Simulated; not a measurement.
# Ba2F2Zn2Ge2, a composed functional: a self-consistent calculation at fixed positions

Program: an electronic-structure code (development build), plane waves with its own PAW datasets. The cell is a known structure type with other elements put in, then strained and with its atoms displaced. It was generated, and needn't be a real material.

## Input

Lengths are in Å, energies in eV and positions fractional. Keys for the starting density, mixing and convergence are left out.

```yaml
crystal:
  lattice:
    - [4.266096, -0.062709, -0.028866]
    - [-0.062709, 4.350209, -0.035797]
    - [-0.063599, -0.07887, 9.566539]
  atoms:
    - { symbol: Ba, position: [0.767643, 0.744904, 0.363948] }
    - { symbol: Ba, position: [0.272466, 0.247501, 0.644042] }
    - { symbol: F, position: [0.243014, 0.7568, 0.508059] }
    - { symbol: F, position: [0.724918, 0.245698, 0.490483] }
    - { symbol: Zn, position: [0.218195, 0.753774, 0.006535] }
    - { symbol: Zn, position: [0.773434, 0.257706, 0.004676] }
    - { symbol: Ge, position: [0.234004, 0.268838, 0.189655] }
    - { symbol: Ge, position: [0.762972, 0.740574, 0.843777] }
kpoints:
  mp_grid: { grid: [3, 3, 1], shift: [0, 0, 0] }
magnetization:
  spin_polarized: false
scf:
  occupations: { method: methfessel_paxton, width: 0.0319 }
hamiltonian:
  pseudopotentials: { kind: paw }
  xc:
    exchange: pbe
    correlation: pbe
    exx: { coeff: 0.362, omega: 0.236 }
basis:
  ecutwfc: 420
```

## Result

The hybrid ran on the mesh above. Its free energy and density were then corrected to a 4×4×2 mesh, by adding the change that a PBE run showed between the two meshes.

- Free energy: -28766.4079 eV per cell, -3595.8010 eV per atom (its zero depends on the PAW datasets)
- Valence electrons: 86
- k-points at the start of the run: 5
- Spin: not polarised

Electrons near each atom are the smooth valence density's integral over a sphere (radii in Å: Ba 1.40, F 0.96, Zn 1.40, Ge 1.40). The spheres may overlap, only waves up to 11 Å⁻¹ are summed, and the values aren't ionic charges.

| Atom | Electrons |
|---|---|
| Ba 1 | 7.39 |
| Ba 2 | 7.39 |
| F 3 | 6.80 |
| F 4 | 6.80 |
| Zn 5 | 11.11 |
| Zn 6 | 11.12 |
| Ge 7 | 12.75 |
| Ge 8 | 12.86 |

Long-wave Fourier components of the smooth valence density, as its integral over the cell times exp(-iG·r), in electrons:

| h k l | d, Å | Re | Im |
|---|---|---|---|
| 0 0 1 | 9.565 | 10.5 | -1.92 |
| 0 0 2 | 4.782 | 17.6 | 1.65 |
| 0 1 0 | 4.348 | -1.95 | 0.10 |
| 1 0 0 | 4.264 | 4.59 | 0.09 |
| 0 1 -1 | 3.984 | 10.7 | 1.02 |
| 0 1 1 | 3.934 | -13.6 | 2.74 |
| 1 0 -1 | 3.915 | 16.1 | 3.33 |
| 1 0 1 | 3.875 | -6.10 | 0.70 |
| 0 1 -2 | 3.244 | 23.7 | 3.71 |
| 1 0 -2 | 3.205 | 26.5 | 3.12 |
| 0 1 2 | 3.191 | -20.8 | 3.83 |
| 0 0 3 | 3.188 | -6.16 | 3.63 |
| 1 0 2 | 3.161 | -23.3 | 4.40 |
| 1 -1 0 | 3.090 | -1.64 | -2.60 |

This state isn't known to be the ground state.
